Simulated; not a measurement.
# Gd3Cu3Ga9, PBE: a self-consistent calculation at fixed positions

Program: an electronic-structure code (development build), plane waves with its own PAW datasets. The cell is a slab in vacuum. It was generated, and needn't be a real material.

## Input

Lengths are in Å, energies in eV and positions fractional. Keys for the starting density, mixing and convergence are left out.

```yaml
crystal:
  lattice:
    - [4.093696, 0.0, 0.0]
    - [2.062378, 5.590501, 0.0]
    - [0.0, 0.0, 24.004445]
  atoms:
    - { symbol: Gd, position: [0.070787, 0.859672, 0.084782] }
    - { symbol: Gd, position: [0.017613, 0.114804, 0.236428] }
    - { symbol: Gd, position: [0.737826, 0.421234, 0.399903] }
    - { symbol: Cu, position: [0.411036, 0.234443, 0.131514] }
    - { symbol: Cu, position: [0.271786, 0.459876, 0.311621] }
    - { symbol: Cu, position: [0.206139, 0.701361, 0.459842] }
    - { symbol: Ga, position: [0.376187, 0.33674, 0.03401] }
    - { symbol: Ga, position: [0.250176, 0.605378, 0.19787] }
    - { symbol: Ga, position: [0.111498, 0.844085, 0.349107] }
    - { symbol: Ga, position: [0.874532, 0.43363, 0.133662] }
    - { symbol: Ga, position: [0.67463, 0.726492, 0.280989] }
    - { symbol: Ga, position: [0.556609, 0.959942, 0.433157] }
    - { symbol: Ga, position: [0.683576, 0.612101, 0.013951] }
    - { symbol: Ga, position: [0.610685, 0.823605, 0.190351] }
    - { symbol: Ga, position: [0.560953, 0.113997, 0.332456] }
kpoints:
  mp_grid: { grid: [5, 3, 1], shift: [0.0, 0.0, 0.0] }
magnetization:
  spin_polarized: false
scf:
  occupations: { method: fermi_dirac }
  lower_state_search: "off"
hamiltonian:
  pseudopotentials: { kind: paw }
  xc: pbe
basis:
  ecutwfc: 420
```

## Result

- Free energy: -81898.1880 eV per cell, -5459.8792 eV per atom (its zero depends on the PAW datasets)
- Energy extrapolated to zero smearing: -81896.8555 eV per cell
- Valence electrons: 228
- k-points at the start of the run: 8
- Spin: not polarised

Electrons near each atom are the smooth valence density's integral over a sphere (radii in Å: Gd 1.40, Cu 1.40, Ga 1.40). The spheres may overlap, only waves up to 11 Å⁻¹ are summed, and the values aren't ionic charges.

| Atom | Electrons |
|---|---|
| Gd 1 | 15.86 |
| Gd 2 | 15.97 |
| Gd 3 | 15.92 |
| Cu 4 | 18.90 |
| Cu 5 | 18.99 |
| Cu 6 | 18.34 |
| Ga 7 | 11.96 |
| Ga 8 | 12.33 |
| Ga 9 | 12.32 |
| Ga 10 | 12.43 |
| Ga 11 | 12.37 |
| Ga 12 | 11.96 |
| Ga 13 | 11.91 |
| Ga 14 | 12.62 |
| Ga 15 | 12.75 |

Long-wave Fourier components of the smooth valence density, as its integral over the cell times exp(-iG·r), in electrons:

| h k l | d, Å | Re | Im |
|---|---|---|---|
| 0 0 1 | 24.004 | 4.58 | -151 |
| 0 0 2 | 12.002 | -12.3 | 2.58 |
| 0 0 3 | 8.002 | 6.98 | -42.8 |
| 0 0 4 | 6.001 | -10.6 | -0.05 |
| 0 1 0 | 5.590 | -17.4 | 16.0 |
| 0 1 1 | 5.445 | -3.98 | -11.8 |
| 0 1 -1 | 5.445 | -12.0 | -22.8 |
| 0 1 2 | 5.068 | -21.9 | 8.91 |
| 0 1 -2 | 5.068 | 2.47 | 11.0 |
| 0 0 5 | 4.801 | -1.08 | -11.1 |
| 0 1 3 | 4.583 | -13.2 | -2.63 |
| 0 1 -3 | 4.583 | -8.92 | -11.8 |
| 0 1 4 | 4.090 | -19.2 | 29.9 |
| 0 1 -4 | 4.090 | 10.4 | 22.5 |

This state isn't known to be the ground state.
